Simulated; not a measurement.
# F12Cr2Ag, RPBE: a self-consistent calculation at fixed positions

Program: an electronic-structure code (development build), plane waves with its own PAW datasets. The cell is a known structure type with other elements put in, then strained and with its atoms displaced. It was generated, and needn't be a real material.

## Input

Lengths are in Å, energies in eV and positions fractional. Keys for the starting density, mixing and convergence are left out.

```yaml
crystal:
  lattice:
    - [8.707918, -0.360151, 0.075811]
    - [-1.369156, 2.789455, 4.396403]
    - [0.007318, -2.520154, 4.443674]
  atoms:
    - { symbol: F, position: [0.129496, 0.747783, 0.24507] }
    - { symbol: F, position: [0.885711, 0.257923, 0.771214] }
    - { symbol: F, position: [0.208207, 0.260137, 0.660604] }
    - { symbol: F, position: [0.780239, 0.730666, 0.362012] }
    - { symbol: F, position: [0.424305, 0.715004, 0.285712] }
    - { symbol: F, position: [0.566726, 0.277064, 0.720403] }
    - { symbol: F, position: [0.35653, 0.273531, 0.207992] }
    - { symbol: F, position: [0.634573, 0.727685, 0.820298] }
    - { symbol: F, position: [0.079876, 0.257057, 0.18027] }
    - { symbol: F, position: [0.894204, 0.727571, 0.813532] }
    - { symbol: Cr, position: [0.271287, 0.498003, 0.224306] }
    - { symbol: Cr, position: [0.734799, 0.508041, 0.776874] }
    - { symbol: F, position: [0.279345, 0.708172, 0.789704] }
    - { symbol: F, position: [0.718334, 0.2655, 0.16047] }
    - { symbol: Ag, position: [0.990069, 0.990075, 0.992068] }
kpoints:
  mp_grid: { grid: [2, 4, 4], shift: [0.0, 0.0, 0.5] }
magnetization:
  spin_polarized: false
scf:
  occupations: { method: fermi_dirac }
  lower_state_search: "off"
hamiltonian:
  pseudopotentials: { kind: paw }
  xc: rpbe
basis:
  ecutwfc: 420
```

## Result

- Free energy: -24082.2942 eV per cell, -1605.4863 eV per atom (its zero depends on the PAW datasets)
- Energy extrapolated to zero smearing: -24082.0452 eV per cell
- Valence electrons: 131
- k-points at the start of the run: 16
- Spin: not polarised

Electrons near each atom are the smooth valence density's integral over a sphere (radii in Å: F 0.96, Cr 1.40, Ag 1.40). The spheres may overlap, only waves up to 11 Å⁻¹ are summed, and the values aren't ionic charges.

| Atom | Electrons |
|---|---|
| F 1 | 6.66 |
| F 2 | 6.74 |
| F 3 | 6.65 |
| F 4 | 6.68 |
| F 5 | 6.69 |
| F 6 | 6.64 |
| F 7 | 6.74 |
| F 8 | 6.67 |
| F 9 | 6.71 |
| F 10 | 6.84 |
| Cr 11 | 15.54 |
| Cr 12 | 15.98 |
| F 13 | 6.58 |
| F 14 | 6.66 |
| Ag 15 | 18.39 |

Long-wave Fourier components of the smooth valence density, as its integral over the cell times exp(-iG·r), in electrons:

| h k l | d, Å | Re | Im |
|---|---|---|---|
| 1 0 0 | 8.264 | 15.3 | 1.07 |
| 1 -1 0 | 4.656 | 23.4 | 1.83 |
| 0 1 0 | 4.550 | -16.0 | 1.00 |
| 0 0 1 | 4.479 | 24.2 | 1.87 |
| 0 1 1 | 4.426 | 10.7 | -2.01 |
| 1 0 1 | 4.266 | -12.7 | 4.67 |
| 1 -1 -1 | 4.139 | -10.8 | 0.02 |
| 2 0 0 | 4.132 | -17.8 | 2.56 |
| 1 1 1 | 3.702 | 40.0 | -0.80 |
| 2 -1 0 | 3.696 | 41.1 | 2.13 |
| 1 0 -1 | 3.676 | 43.0 | 2.24 |
| 1 1 0 | 3.540 | 15.2 | 0.62 |
| 2 0 1 | 3.345 | 14.6 | 1.06 |
| 2 -1 -1 | 3.244 | 25.6 | -3.43 |

This state isn't known to be the ground state.
